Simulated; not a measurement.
# TmGa3, PBE with spin-orbit coupling: a self-consistent calculation at fixed positions

Program: an electronic-structure code (development build), plane waves with its own PAW datasets. The cell matches entry 1522288 of the Crystallography Open Database, at 1.014 times its volume per atom.

## Input

Lengths are in Å, energies in eV and positions fractional. Keys for the starting density, mixing and convergence are left out.

```yaml
crystal:
  lattice:
    - [4.2076279, 0.0, 0.0]
    - [0.0, 4.2076279, 0.0]
    - [0.0, 0.0, 4.2076279]
  atoms:
    - { symbol: Tm, position: [0.0, 0.0, 0.0], spin: 2, spin_axis: [-0.0329, 0.03324, -0.99891] }
    - { symbol: Ga, position: [0.0, 0.5, 0.5] }
    - { symbol: Ga, position: [0.5, 0.0, 0.5] }
    - { symbol: Ga, position: [0.5, 0.5, 0.0] }
kpoints:
  mp_grid: { grid: [4, 4, 4], shift: [0.0, 0.0, 0.0] }
magnetization:
  noncollinear: true
  spin_orbit: true
scf:
  occupations: { method: fermi_dirac }
hamiltonian:
  pseudopotentials: { kind: paw_fr }
  xc: pbe
basis:
  ecutwfc: 420
```

## Result

- Free energy: -24278.0795 eV per cell, -6069.5199 eV per atom (its zero depends on the PAW datasets)
- Energy extrapolated to zero smearing: -24277.9702 eV per cell
- Valence electrons: 62
- k-points at the start of the run: 36
- Spin: spinor wavefunctions
- Total spin moment of the cell: about (0.1, -0.1, -1.0) μB

Electrons near each atom are the smooth valence density's integral over a sphere (radii in Å: Tm 1.40, Ga 1.40). The spheres may overlap, only waves up to 11 Å⁻¹ are summed, and the values aren't ionic charges. The spin moments are the program's own, under a smooth weight round each atom that overlaps its neighbours', so an atom can show some of a neighbour's spin and they needn't add up to the total.

| Atom | Electrons | Spin moment (x, y, z), μB |
|---|---|---|
| Tm 1 | 20.94 | 0.10, -0.11, -1.01 |
| Ga 2 | 11.97 | 0.00, 0.00, 0.00 |
| Ga 3 | 11.97 | 0.00, 0.00, 0.00 |
| Ga 4 | 11.97 | 0.00, 0.00, 0.00 |

Long-wave Fourier components of the smooth valence density, as its integral over the cell times exp(-iG·r), in electrons:

| h k l | d, Å | Re | Im |
|---|---|---|---|
| 0 0 1 | 4.208 | 7.93 | 0.00 |
| 0 1 0 | 4.208 | 7.92 | 0.00 |
| 1 0 0 | 4.208 | 7.92 | 0.00 |
| 0 1 1 | 2.975 | 6.54 | 0.00 |
| 0 1 -1 | 2.975 | 6.54 | 0.00 |
| 1 0 1 | 2.975 | 6.54 | 0.00 |
| 1 0 -1 | 2.975 | 6.54 | 0.00 |
| 1 1 0 | 2.975 | 6.54 | 0.00 |
| 1 -1 0 | 2.975 | 6.54 | 0.00 |
| 1 1 1 | 2.429 | 37.5 | 0.00 |
| 1 1 -1 | 2.429 | 37.5 | 0.00 |
| 1 -1 1 | 2.429 | 37.5 | 0.00 |
| 1 -1 -1 | 2.429 | 37.5 | 0.00 |
| 0 0 2 | 2.104 | 33.7 | 0.00 |

This state isn't known to be the ground state. An open f shell has many self-consistent states, and a run often ends in a higher one.
